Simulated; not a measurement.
# Pt4Zr4Ge4, r2SCAN: a self-consistent calculation at fixed positions

Program: an electronic-structure code (development build), plane waves with its own PAW datasets. The cell is strained, with displaced atoms. It was generated, and needn't be a real material.

## Input

Lengths are in Å, energies in eV and positions fractional. Keys for the starting density, mixing and convergence are left out.

```yaml
crystal:
  lattice:
    - [6.885708, -0.025192, -0.016504]
    - [-0.015041, 4.050514, -0.027135]
    - [-0.019, -0.05232, 7.860118]
  atoms:
    - { symbol: Pt, position: [0.151458, 0.294139, 0.019035] }
    - { symbol: Pt, position: [0.344737, 0.738778, 0.575565] }
    - { symbol: Pt, position: [0.663463, 0.18949, 0.437921] }
    - { symbol: Pt, position: [0.828137, 0.751443, 0.955272] }
    - { symbol: Zr, position: [0.104028, 0.340446, 0.682266] }
    - { symbol: Zr, position: [0.461944, 0.740185, 0.204402] }
    - { symbol: Zr, position: [0.551472, 0.254798, 0.789816] }
    - { symbol: Zr, position: [0.016421, 0.847756, 0.345331] }
    - { symbol: Ge, position: [0.23567, 0.264378, 0.390711] }
    - { symbol: Ge, position: [0.260045, 0.764571, 0.819231] }
    - { symbol: Ge, position: [0.740297, 0.255112, 0.083868] }
    - { symbol: Ge, position: [0.740725, 0.798183, 0.60752] }
kpoints:
  mp_grid: { grid: [3, 5, 3], shift: [0.0, 0.5, 0.5] }
magnetization:
  spin_polarized: false
scf:
  occupations: { method: fermi_dirac, width: 0.0312 }
  lower_state_search: "off"
hamiltonian:
  pseudopotentials: { kind: paw }
  xc: r2scan
basis:
  ecutwfc: 500
```

## Result

- Free energy: -84141.8813 eV per cell, -7011.8234 eV per atom (its zero depends on the PAW datasets)
- Energy extrapolated to zero smearing: -84141.8682 eV per cell
- Valence electrons: 176
- k-points at the start of the run: 23
- Spin: not polarised

Electrons near each atom are the smooth valence density's integral over a sphere (radii in Å: Pt 1.40, Zr 1.40, Ge 1.40). The spheres may overlap, only waves up to 11 Å⁻¹ are summed, and the values aren't ionic charges.

| Atom | Electrons |
|---|---|
| Pt 1 | 16.95 |
| Pt 2 | 17.79 |
| Pt 3 | 17.24 |
| Pt 4 | 17.11 |
| Zr 5 | 10.53 |
| Zr 6 | 9.79 |
| Zr 7 | 10.07 |
| Zr 8 | 10.12 |
| Ge 9 | 13.66 |
| Ge 10 | 14.32 |
| Ge 11 | 13.42 |
| Ge 12 | 13.58 |

Long-wave Fourier components of the smooth valence density, as the integral over the cell of the density times exp(-iG·r), in electrons:

| h k l | d, Å | Re | Im |
|---|---|---|---|
| 0 0 1 | 7.859 | -5.89 | 10.1 |
| 1 0 0 | 6.886 | -2.88 | -4.88 |
| 1 0 -1 | 5.192 | 9.40 | 10.2 |
| 1 0 1 | 5.167 | 22.8 | 5.69 |
| 0 1 0 | 4.050 | 3.07 | 0.61 |
| 0 0 2 | 3.930 | 23.4 | 2.35 |
| 0 1 -1 | 3.620 | 9.90 | -0.37 |
| 0 1 1 | 3.581 | -28.8 | -10.1 |
| 1 -1 0 | 3.502 | -3.20 | 14.9 |
| 1 1 0 | 3.480 | -1.86 | 9.55 |
| 2 0 0 | 3.443 | -42.6 | -13.2 |
| 1 0 -2 | 3.420 | -0.71 | 8.81 |
| 1 0 2 | 3.406 | 18.0 | 22.2 |
| 1 -1 1 | 3.210 | 3.72 | -10.3 |

This state isn't known to be the ground state.
